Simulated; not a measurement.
# Ru9Zr9, PBE: a self-consistent calculation at fixed positions

Program: an electronic-structure code (development build), plane waves with its own PAW datasets. The cell is a slab in vacuum. It was generated, and needn't be a real material.

## Input

Lengths are in Å, energies in eV and positions fractional. Keys for the starting density, mixing and convergence are left out.

```yaml
crystal:
  lattice:
    - [4.513806, 0.0, 0.0]
    - [2.247604, 4.059385, 0.0]
    - [0.0, 0.0, 25.822255]
  atoms:
    - { symbol: Ru, position: [0.236209, 0.262102, 0.056629] }
    - { symbol: Ru, position: [0.553467, 0.632387, 0.123815] }
    - { symbol: Ru, position: [0.862299, 0.979161, 0.200848] }
    - { symbol: Ru, position: [0.187618, 0.346286, 0.270005] }
    - { symbol: Ru, position: [0.468961, 0.716038, 0.343481] }
    - { symbol: Ru, position: [0.796731, 0.062802, 0.416947] }
    - { symbol: Ru, position: [0.075753, 0.399913, 0.487537] }
    - { symbol: Ru, position: [0.391721, 0.800735, 0.561124] }
    - { symbol: Ru, position: [0.733321, 0.109587, 0.628661] }
    - { symbol: Zr, position: [0.58359, 0.583874, 0.016712] }
    - { symbol: Zr, position: [0.907863, 0.955221, 0.08983] }
    - { symbol: Zr, position: [0.208417, 0.289307, 0.163684] }
    - { symbol: Zr, position: [0.478735, 0.684038, 0.233287] }
    - { symbol: Zr, position: [0.824206, 0.028495, 0.303699] }
    - { symbol: Zr, position: [0.13031, 0.364906, 0.377566] }
    - { symbol: Zr, position: [0.451393, 0.743567, 0.450166] }
    - { symbol: Zr, position: [0.79662, 0.084575, 0.521077] }
    - { symbol: Zr, position: [0.059472, 0.443289, 0.595438] }
kpoints:
  mp_grid: { grid: [5, 5, 1], shift: [0.0, 0.0, 0.0] }
magnetization:
  spin_polarized: false
scf:
  occupations: { method: fermi_dirac }
  lower_state_search: "off"
hamiltonian:
  pseudopotentials: { kind: paw }
  xc: pbe
basis:
  ecutwfc: 420
```

## Result

- Free energy: -90567.4242 eV per cell, -5031.5236 eV per atom (its zero depends on the PAW datasets)
- Energy extrapolated to zero smearing: -90567.2549 eV per cell
- Valence electrons: 252
- k-points at the start of the run: 13
- Spin: not polarised

Electrons near each atom are the smooth valence density's integral over a sphere (radii in Å: Ru 1.40, Zr 1.40). The spheres may overlap, only waves up to 11 Å⁻¹ are summed, and the values aren't ionic charges.

| Atom | Electrons |
|---|---|
| Ru 1 | 15.21 |
| Ru 2 | 15.25 |
| Ru 3 | 15.34 |
| Ru 4 | 15.31 |
| Ru 5 | 15.25 |
| Ru 6 | 15.29 |
| Ru 7 | 15.33 |
| Ru 8 | 15.17 |
| Ru 9 | 14.99 |
| Zr 10 | 9.94 |
| Zr 11 | 10.20 |
| Zr 12 | 10.24 |
| Zr 13 | 10.30 |
| Zr 14 | 10.26 |
| Zr 15 | 10.22 |
| Zr 16 | 10.25 |
| Zr 17 | 10.36 |
| Zr 18 | 10.13 |

Long-wave Fourier components of the smooth valence density, as its integral over the cell times exp(-iG·r), in electrons:

| h k l | d, Å | Re | Im |
|---|---|---|---|
| 0 0 1 | 25.822 | -51.2 | -96.9 |
| 0 0 2 | 12.911 | 27.4 | -40.7 |
| 0 0 3 | 8.607 | -7.03 | 0.39 |
| 0 0 4 | 6.456 | -9.20 | -25.5 |
| 0 0 5 | 5.165 | 9.66 | -14.3 |
| 0 0 6 | 4.304 | -10.5 | 0.48 |
| 0 1 0 | 4.059 | 5.56 | -8.16 |
| 0 1 1 | 4.010 | -8.12 | 3.47 |
| 0 1 -1 | 4.010 | -14.4 | 0.37 |
| 1 0 0 | 3.949 | -1.00 | 1.04 |
| 1 1 0 | 3.941 | 1.52 | -6.76 |
| 1 0 1 | 3.904 | -17.8 | -4.98 |
| 1 0 -1 | 3.904 | -1.43 | -7.52 |
| 1 1 1 | 3.896 | -8.57 | -2.46 |

This state isn't known to be the ground state.
